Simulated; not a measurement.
# ScB2Co3, PBE: a self-consistent calculation at fixed positions

Program: an electronic-structure code (development build), plane waves with its own PAW datasets. The cell is disordered. It was generated, and needn't be a real material.

## Input

Lengths are in Å, energies in eV and positions fractional. Keys for the starting density, mixing and convergence are left out.

```yaml
crystal:
  lattice:
    - [3.977686, -0.806732, 0.462684]
    - [0.57643, 4.024929, 0.109139]
    - [0.10184, -0.145425, 3.812182]
  atoms:
    - { symbol: Sc, position: [0.114609, 0.645588, 0.787443] }
    - { symbol: B, position: [0.577634, 0.618024, 0.024908] }
    - { symbol: B, position: [0.417934, 0.083154, 0.592665] }
    - { symbol: Co, position: [0.256029, 0.226454, 0.177527] }
    - { symbol: Co, position: [0.820759, 0.876897, 0.352181] }
    - { symbol: Co, position: [0.769343, 0.135903, 0.872599] }
kpoints:
  mp_grid: { grid: [5, 5, 5], shift: [0.5, 0.0, 0.0] }
magnetization:
  spin_polarized: false
scf:
  occupations: { method: fermi_dirac }
  lower_state_search: "off"
hamiltonian:
  pseudopotentials: { kind: paw }
  xc: pbe
basis:
  ecutwfc: 420
```

## Result

- Free energy: -17823.0540 eV per cell, -2970.5090 eV per atom (its zero depends on the PAW datasets)
- Energy extrapolated to zero smearing: -17822.9520 eV per cell
- Valence electrons: 68
- k-points at the start of the run: 63
- Spin: not polarised

Electrons near each atom are the smooth valence density's integral over a sphere (radii in Å: Sc 1.40, B 1.15, Co 1.39). The spheres may overlap, only waves up to 11 Å⁻¹ are summed, and the values aren't ionic charges.

| Atom | Electrons |
|---|---|
| Sc 1 | 10.38 |
| B 2 | 2.98 |
| B 3 | 3.14 |
| Co 4 | 17.39 |
| Co 5 | 17.53 |
| Co 6 | 17.60 |

Long-wave Fourier components of the smooth valence density, as its integral over the cell times exp(-iG·r), in electrons:

| h k l | d, Å | Re | Im |
|---|---|---|---|
| 0 1 0 | 4.061 | 17.1 | -8.29 |
| 1 0 0 | 4.035 | 9.84 | 7.54 |
| 0 0 1 | 3.775 | 9.56 | -5.62 |
| 1 0 1 | 2.983 | -8.01 | -2.00 |
| 1 -1 0 | 2.943 | 10.1 | 9.22 |
| 1 1 0 | 2.788 | -6.36 | 21.8 |
| 0 1 1 | 2.766 | -3.07 | -19.8 |
| 0 1 -1 | 2.764 | 0.05 | -8.58 |
| 1 0 -1 | 2.575 | 5.01 | -4.46 |
| 1 -1 1 | 2.451 | -9.81 | -25.8 |
| 1 1 1 | 2.361 | 2.42 | 16.8 |
| 1 -1 -1 | 2.210 | -3.09 | 29.5 |
| 1 1 -1 | 2.141 | 5.98 | -19.3 |
| 0 2 0 | 2.031 | -11.0 | -7.66 |

This state isn't known to be the ground state.
